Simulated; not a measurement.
# S2Rb4, r2SCAN: a self-consistent calculation at fixed positions

Program: an electronic-structure code (development build), plane waves with its own PAW datasets. The cell is a known structure type with other elements put in, at an estimated volume, with no exact symmetry. It was generated, and needn't be a real material.

## Input

Lengths are in Å, energies in eV and positions fractional. Keys for the starting density, mixing and convergence are left out.

```yaml
crystal:
  lattice:
    - [5.24992099, -0.07753261, -0.04386322]
    - [-0.07753261, 5.29294792, -0.01411197]
    - [-0.07147583, -0.02299639, 8.50851689]
  atoms:
    - { symbol: S, position: [0.262311, 0.252657, 0.207401] }
    - { symbol: S, position: [0.745176, 0.752902, 0.796167] }
    - { symbol: Rb, position: [0.745905, 0.265777, 0.991603] }
    - { symbol: Rb, position: [0.245371, 0.754279, 0.000617] }
    - { symbol: Rb, position: [0.245159, 0.258555, 0.649724] }
    - { symbol: Rb, position: [0.763999, 0.735369, 0.353721] }
kpoints:
  mp_grid: { grid: [4, 4, 2], shift: [0.0, 0.5, 0.5] }
magnetization:
  spin_polarized: false
scf:
  occupations: { method: fermi_dirac, width: 0.1336 }
  lower_state_search: "off"
hamiltonian:
  pseudopotentials: { kind: paw }
  xc: r2scan
basis:
  ecutwfc: 500
```

## Result

- Free energy: -14930.1013 eV per cell, -2488.3502 eV per atom (its zero depends on the PAW datasets)
- Energy extrapolated to zero smearing: -14930.1012 eV per cell
- Valence electrons: 48
- k-points at the start of the run: 16
- Spin: not polarised

Electrons near each atom are the smooth valence density's integral over a sphere (radii in Å: S 1.32, Rb 1.40). The spheres may overlap, only waves up to 11 Å⁻¹ are summed, and the values aren't ionic charges.

| Atom | Electrons |
|---|---|
| S 1 | 5.23 |
| S 2 | 5.25 |
| Rb 3 | 7.52 |
| Rb 4 | 7.52 |
| Rb 5 | 7.43 |
| Rb 6 | 7.43 |

Long-wave Fourier components of the smooth valence density, as its integral over the cell times exp(-iG·r), in electrons:

| h k l | d, Å | Re | Im |
|---|---|---|---|
| 0 0 1 | 8.508 | 9.61 | 0.44 |
| 0 1 0 | 5.291 | -1.44 | 0.02 |
| 1 0 0 | 5.248 | 0.26 | 0.00 |
| 0 1 -1 | 4.505 | -1.14 | -0.26 |
| 1 0 -1 | 4.500 | -1.10 | 0.07 |
| 0 1 1 | 4.481 | 1.32 | 0.34 |
| 1 0 1 | 4.433 | 0.07 | -0.08 |
| 0 0 2 | 4.254 | 0.96 | 0.81 |
| 1 -1 0 | 3.782 | 7.45 | -1.50 |
| 1 1 0 | 3.672 | -7.22 | 0.03 |
| 1 -1 -1 | 3.466 | -12.5 | -0.46 |
| 1 -1 1 | 3.446 | -15.1 | -0.73 |
| 1 1 -1 | 3.391 | 13.4 | -0.50 |
| 1 1 1 | 3.352 | 13.7 | -0.15 |

This state isn't known to be the ground state.
